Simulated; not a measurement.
# Zn, PBE: a self-consistent calculation at fixed positions

Program: an electronic-structure code (development build), plane waves with its own PAW datasets. The system is an isolated atom, molecule or cluster in a periodic box.

## Input

Lengths are in Å, energies in eV and positions fractional. Keys for the starting density, mixing and convergence are left out.

```yaml
crystal:
  lattice:
    - [9.262181, 0.0, 0.0]
    - [0.0, 10.716651, 0.0]
    - [0.0, 0.0, 9.799338]
  atoms:
    - { symbol: Zn, position: [0.779601, 0.508712, 0.069364] }
kpoints:
  mp_grid: { grid: [1, 1, 1], shift: [0.0, 0.0, 0.0] }
magnetization:
  spin_polarized: false
scf:
  occupations: { method: fermi_dirac }
  lower_state_search: "off"
hamiltonian:
  pseudopotentials: { kind: paw }
  xc: pbe
basis:
  ecutwfc: 420
```

## Result

- Free energy: -3317.9254 eV per cell, -3317.9254 eV per atom (its zero depends on the PAW datasets)
- Energy extrapolated to zero smearing: -3317.9254 eV per cell
- Valence electrons: 12
- k-points at the start of the run: 1
- Spin: not polarised

Electrons near each atom are the smooth valence density's integral over a sphere (radii in Å: Zn 1.40). The spheres may overlap, only waves up to 11 Å⁻¹ are summed, and the values aren't ionic charges.

| Atom | Electrons |
|---|---|
| Zn 1 | 10.82 |

Long-wave Fourier components of the smooth valence density, as its integral over the cell times exp(-iG·r), in electrons:

| h k l | d, Å | Re | Im |
|---|---|---|---|
| 0 1 0 | 10.717 | -11.6 | 0.63 |
| 0 0 1 | 9.799 | 10.4 | -4.85 |
| 1 0 0 | 9.262 | 2.11 | 11.2 |
| 0 1 1 | 7.232 | -9.80 | 5.23 |
| 0 1 -1 | 7.232 | -10.3 | -4.13 |
| 1 1 0 | 7.008 | -2.64 | -10.7 |
| 1 -1 0 | 7.008 | -1.45 | -11.0 |
| 1 0 1 | 6.731 | 6.40 | 8.93 |
| 1 0 -1 | 6.731 | -2.72 | 10.6 |
| 1 1 1 | 5.700 | -6.67 | -8.31 |
| 1 1 -1 | 5.700 | 2.06 | -10.4 |
| 1 -1 1 | 5.700 | -5.72 | -8.99 |
| 1 -1 -1 | 5.700 | 3.19 | -10.2 |
| 0 2 0 | 5.358 | 10.4 | -1.15 |

This state isn't known to be the ground state.
